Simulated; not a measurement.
# USi2Ni2, a composed functional: a self-consistent calculation at fixed positions

Program: an electronic-structure code (development build), plane waves with its own PAW datasets. The cell is a known structure type with other elements put in, at an estimated volume. It was generated, and needn't be a real material.

## Input

Lengths are in Å, energies in eV and positions fractional. Keys for the starting density, mixing and convergence are left out.

```yaml
crystal:
  lattice:
    - [0.0, 4.016502, 0.0]
    - [4.016502, 0.0, 0.0]
    - [2.008251, 2.008251, -4.685156]
  atoms:
    - { symbol: U, position: [0.0, 0.0, 0.0] }
    - { symbol: Si, position: [0.375, 0.375, 0.25] }
    - { symbol: Si, position: [0.625, 0.625, 0.75] }
    - { symbol: Ni, position: [0.75, 0.25, 0.5] }
    - { symbol: Ni, position: [0.25, 0.75, 0.5] }
kpoints:
  mp_grid: { grid: [5, 5, 4], shift: [0.0, 0.0, 0.0] }
magnetization:
  spin_polarized: false
scf:
  occupations: { method: fermi_dirac }
  lower_state_search: standard
hamiltonian:
  pseudopotentials: { kind: paw }
  xc: { exchange: r2scan, correlation: pbesol }
basis:
  ecutwfc: 500
```

## Result

- Free energy: -27099.7257 eV per cell, -5419.9451 eV per atom (its zero depends on the PAW datasets)
- Energy extrapolated to zero smearing: -27099.6284 eV per cell
- Valence electrons: 58
- k-points at the start of the run: 33
- Spin: not polarised

Electrons near each atom are the smooth valence density's integral over a sphere (radii in Å: U 1.40, Si 1.40, Ni 1.38). The spheres may overlap, only waves up to 11 Å⁻¹ are summed, and the values aren't ionic charges.

| Atom | Electrons |
|---|---|
| U 1 | 10.81 |
| Si 2 | 3.84 |
| Si 3 | 3.84 |
| Ni 4 | 18.03 |
| Ni 5 | 18.03 |

Long-wave Fourier components of the smooth valence density, as the integral over the cell of the density times exp(-iG·r), in electrons:

| h k l | d, Å | Re | Im |
|---|---|---|---|
| 0 0 1 | 4.685 | -22.6 | 0.00 |
| 0 1 0 | 3.692 | 4.75 | 0.00 |
| 0 1 1 | 3.692 | 4.75 | 0.00 |
| 1 0 0 | 3.692 | 4.75 | 0.00 |
| 1 0 1 | 3.692 | 4.75 | 0.00 |
| 1 1 1 | 2.840 | -19.9 | 0.00 |
| 1 -1 0 | 2.840 | -19.9 | 0.00 |
| 0 1 2 | 2.466 | 4.35 | 0.00 |
| 0 1 -1 | 2.466 | 4.35 | 0.00 |
| 1 0 2 | 2.466 | 4.35 | 0.00 |
| 1 0 -1 | 2.466 | 4.35 | 0.00 |
| 1 1 0 | 2.429 | 27.8 | 0.00 |
| 1 1 2 | 2.429 | 27.8 | 0.00 |
| 1 -1 1 | 2.429 | 27.8 | 0.00 |

This state isn't known to be the ground state. Spin polarisation was switched off, and a magnetic state may lie much lower.
